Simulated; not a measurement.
# Rh2Sn2, r2SCAN: a self-consistent calculation at fixed positions

Program: an electronic-structure code (development build), plane waves with its own PAW datasets. The cell matches entry 9008915 of the Crystallography Open Database, at 0.967 times its volume per atom.

## Input

Lengths are in Å, energies in eV and positions fractional. Keys for the starting density, mixing and convergence are left out.

```yaml
crystal:
  lattice:
    - [4.29195044, 0.0, 0.0]
    - [-2.14597522, 3.71693786, 0.0]
    - [0.0, 0.0, 5.49349878]
  atoms:
    - { symbol: Rh, position: [0.0, 0.0, 0.0] }
    - { symbol: Rh, position: [0.0, 0.0, 0.5] }
    - { symbol: Sn, position: [0.33333, 0.66667, 0.25] }
    - { symbol: Sn, position: [0.66666, 0.33333, 0.75] }
kpoints:
  mp_grid: { grid: [5, 5, 4], shift: [0.0, 0.0, 0.0] }
magnetization:
  spin_polarized: false
scf:
  occupations: { method: fermi_dirac }
  lower_state_search: "off"
hamiltonian:
  pseudopotentials: { kind: paw }
  xc: r2scan
basis:
  ecutwfc: 500
```

## Result

- Free energy: -24908.9256 eV per cell, -6227.2314 eV per atom (its zero depends on the PAW datasets)
- Energy extrapolated to zero smearing: -24908.8724 eV per cell
- Valence electrons: 62
- k-points at the start of the run: 15
- Spin: not polarised

Electrons near each atom are the smooth valence density's integral over a sphere (radii in Å: Rh 1.40, Sn 1.40). The spheres may overlap, only waves up to 11 Å⁻¹ are summed, and the values aren't ionic charges.

| Atom | Electrons |
|---|---|
| Rh 1 | 16.22 |
| Rh 2 | 16.22 |
| Sn 3 | 12.17 |
| Sn 4 | 12.17 |

Long-wave Fourier components of the smooth valence density, as the integral over the cell of the density times exp(-iG·r), in electrons:

| h k l | d, Å | Re | Im |
|---|---|---|---|
| 0 1 0 | 3.717 | 15.5 | 0.00 |
| 1 0 0 | 3.717 | 15.5 | 0.00 |
| 1 -1 0 | 3.717 | 15.5 | 0.00 |
| 0 1 1 | 3.079 | 14.3 | 0.00 |
| 0 1 -1 | 3.079 | -14.3 | 0.00 |
| 1 0 1 | 3.079 | -14.3 | 0.00 |
| 1 0 -1 | 3.079 | 14.3 | 0.00 |
| 1 -1 1 | 3.079 | 14.3 | 0.00 |
| 1 -1 -1 | 3.079 | -14.3 | 0.00 |
| 0 0 2 | 2.747 | 4.68 | 0.00 |
| 0 1 2 | 2.209 | 21.3 | 0.00 |
| 0 1 -2 | 2.209 | 21.3 | 0.00 |
| 1 0 2 | 2.209 | 21.3 | 0.00 |
| 1 0 -2 | 2.209 | 21.3 | 0.00 |

This state isn't known to be the ground state.
